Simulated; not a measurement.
# EuPr, PBE: a self-consistent calculation at fixed positions

Program: an electronic-structure code (development build), plane waves with its own PAW datasets. The cell is disordered. It was generated, and needn't be a real material.

## Input

Lengths are in Å, energies in eV and positions fractional. Keys for the starting density, mixing and convergence are left out.

```yaml
crystal:
  lattice:
    - [4.42947, 0.65108, 0.63722]
    - [-0.085586, 3.730755, -0.017819]
    - [-0.8779, 0.713475, 4.419392]
  symmetry: { detect: false, time_reversal: true }
  atoms:
    - { symbol: Eu, position: [0.476836, 0.539331, 0.262918], spin: 7.0 }
    - { symbol: Pr, position: [0.026506, 0.144386, 0.768038], spin: 2.0 }
kpoints:
  mp_grid: { grid: [4, 5, 4], shift: [0.5, 0.0, 0.5] }
magnetization:
  spin_polarized: true
scf:
  occupations: { method: fermi_dirac, width: 0.0112 }
  lower_state_search: "off"
hamiltonian:
  pseudopotentials: { kind: paw }
  xc: pbe
basis:
  ecutwfc: 420
```

## Result

- Free energy: -15700.4649 eV per cell, -7850.2325 eV per atom (its zero depends on the PAW datasets)
- Energy extrapolated to zero smearing: -15700.4636 eV per cell
- Valence electrons: 30
- k-points at the start of the run: 40
- Spin: collinear
- Total spin moment of the cell: about 10.6 μB

Electrons near each atom are the smooth valence density's integral over a sphere (radii in Å: Eu 1.40, Pr 1.40). The spheres may overlap, only waves up to 11 Å⁻¹ are summed, and the values aren't ionic charges. The spin moments are the program's own, from other spheres that don't overlap.

| Atom | Electrons | Spin moment, μB |
|---|---|---|
| Eu 1 | 14.85 | 7.01 |
| Pr 2 | 10.48 | 2.66 |

Long-wave Fourier components of the smooth valence density, as its integral over the cell times exp(-iG·r), in electrons:

| h k l | d, Å | Re | Im |
|---|---|---|---|
| 0 0 1 | 4.500 | -0.06 | -4.17 |
| 1 0 0 | 4.484 | -4.14 | -3.27 |
| 0 1 0 | 3.656 | -6.52 | -2.81 |
| 1 0 -1 | 3.258 | 1.99 | -16.3 |
| 1 0 1 | 3.101 | 0.97 | 15.5 |
| 0 1 1 | 3.092 | 8.18 | 12.5 |
| 1 1 0 | 3.028 | 12.4 | -5.98 |
| 1 -1 0 | 2.672 | 11.5 | 6.53 |
| 0 1 -1 | 2.638 | -4.73 | -11.7 |
| 1 1 1 | 2.638 | 2.74 | -6.69 |
| 1 -1 -1 | 2.462 | -0.51 | 4.41 |
| 1 1 -1 | 2.404 | -3.08 | 5.51 |
| 0 0 2 | 2.250 | -10.5 | 1.95 |
| 2 0 0 | 2.242 | 10.1 | 0.91 |

This state isn't known to be the ground state. An open f shell has many self-consistent states, and a run often ends in a higher one.
